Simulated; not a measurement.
# Si2Al3Dy2, r2SCAN +U: a self-consistent calculation at fixed positions

Program: an electronic-structure code (development build), plane waves with its own PAW datasets. The cell is strained, with displaced atoms. It was generated, and needn't be a real material.

## Input

Lengths are in Å, energies in eV and positions fractional. Keys for the starting density, mixing and convergence are left out.

```yaml
crystal:
  lattice:
    - [0.001375, 3.87452, -0.095424]
    - [5.234749, -1.93553, -0.045611]
    - [1.411519, 0.153528, -6.373734]
  atoms:
    - { symbol: Si, position: [0.121666, 0.239315, 0.351214], spin: 0.0 }
    - { symbol: Si, position: [0.930453, 0.800531, 0.669269], spin: 0.0 }
    - { symbol: Al, position: [0.33854, 0.577048, 0.886755], spin: 0.0 }
    - { symbol: Al, position: [0.711332, 0.39569, 0.153663], spin: 0.0 }
    - { symbol: Dy, position: [0.646077, 0.253619, 0.664947], spin: 5.0 }
    - { symbol: Dy, position: [0.314486, 0.737703, 0.318876], spin: -5.0 }
    - { symbol: Al, position: [0.031361, 0.005678, 0.018884], spin: 0.0 }
kpoints:
  mp_grid: { grid: [5, 4, 3], shift: [0.0, 0.5, 0.0] }
magnetization:
  spin_polarized: true
scf:
  occupations: { method: fermi_dirac, width: 0.0832 }
hamiltonian:
  pseudopotentials: { kind: paw }
  xc: r2scan
  hubbard:
    projectors: all-electron-ortho-atomic
    sites: [{ species: Dy, l: f, u_eff: 7.41 }]
basis:
  ecutwfc: 500
```

## Result

- Free energy: -24137.2661 eV per cell, -3448.1809 eV per atom (its zero depends on the PAW datasets)
- Energy extrapolated to zero smearing: -24137.2448 eV per cell
- Valence electrons: 57
- k-points at the start of the run: 30
- Spin: collinear
- Total spin moment of the cell: about 0.0 μB

Electrons near each atom are the smooth valence density's integral over a sphere (radii in Å: Si 1.40, Al 1.40, Dy 1.40). The spheres may overlap, only waves up to 11 Å⁻¹ are summed, and the values aren't ionic charges. The spin moments are the program's own, from other spheres that don't overlap.

| Atom | Electrons | Spin moment, μB |
|---|---|---|
| Si 1 | 3.71 | 0.00 |
| Si 2 | 3.47 | -0.01 |
| Al 3 | 2.24 | 0.00 |
| Al 4 | 2.41 | 0.00 |
| Dy 5 | 17.87 | 5.08 |
| Dy 6 | 17.97 | -5.07 |
| Al 7 | 2.11 | -0.01 |

Long-wave Fourier components of the smooth valence density, as its integral over the cell times exp(-iG·r), in electrons:

| h k l | d, Å | Re | Im |
|---|---|---|---|
| 0 0 1 | 6.342 | -14.7 | -1.24 |
| 0 1 0 | 5.091 | -1.91 | -0.46 |
| 0 1 1 | 4.519 | 23.0 | 2.97 |
| 1 -1 0 | 3.631 | -20.5 | -2.48 |
| 1 0 0 | 3.606 | -11.2 | -2.31 |
| 0 1 -1 | 3.582 | -21.1 | 0.41 |
| 1 0 1 | 3.323 | -15.3 | -2.30 |
| 1 -1 -1 | 3.204 | -3.57 | -0.36 |
| 0 0 2 | 3.171 | -15.3 | -1.47 |
| 1 -1 1 | 3.101 | 22.3 | 3.44 |
| 0 1 2 | 3.028 | -17.9 | -3.13 |
| 1 0 -1 | 2.975 | 24.3 | 1.81 |
| 0 2 1 | 2.580 | 9.03 | 0.74 |
| 1 -2 0 | 2.565 | 12.5 | 0.71 |

This state isn't known to be the ground state. An open f shell has many self-consistent states, and a run often ends in a higher one.
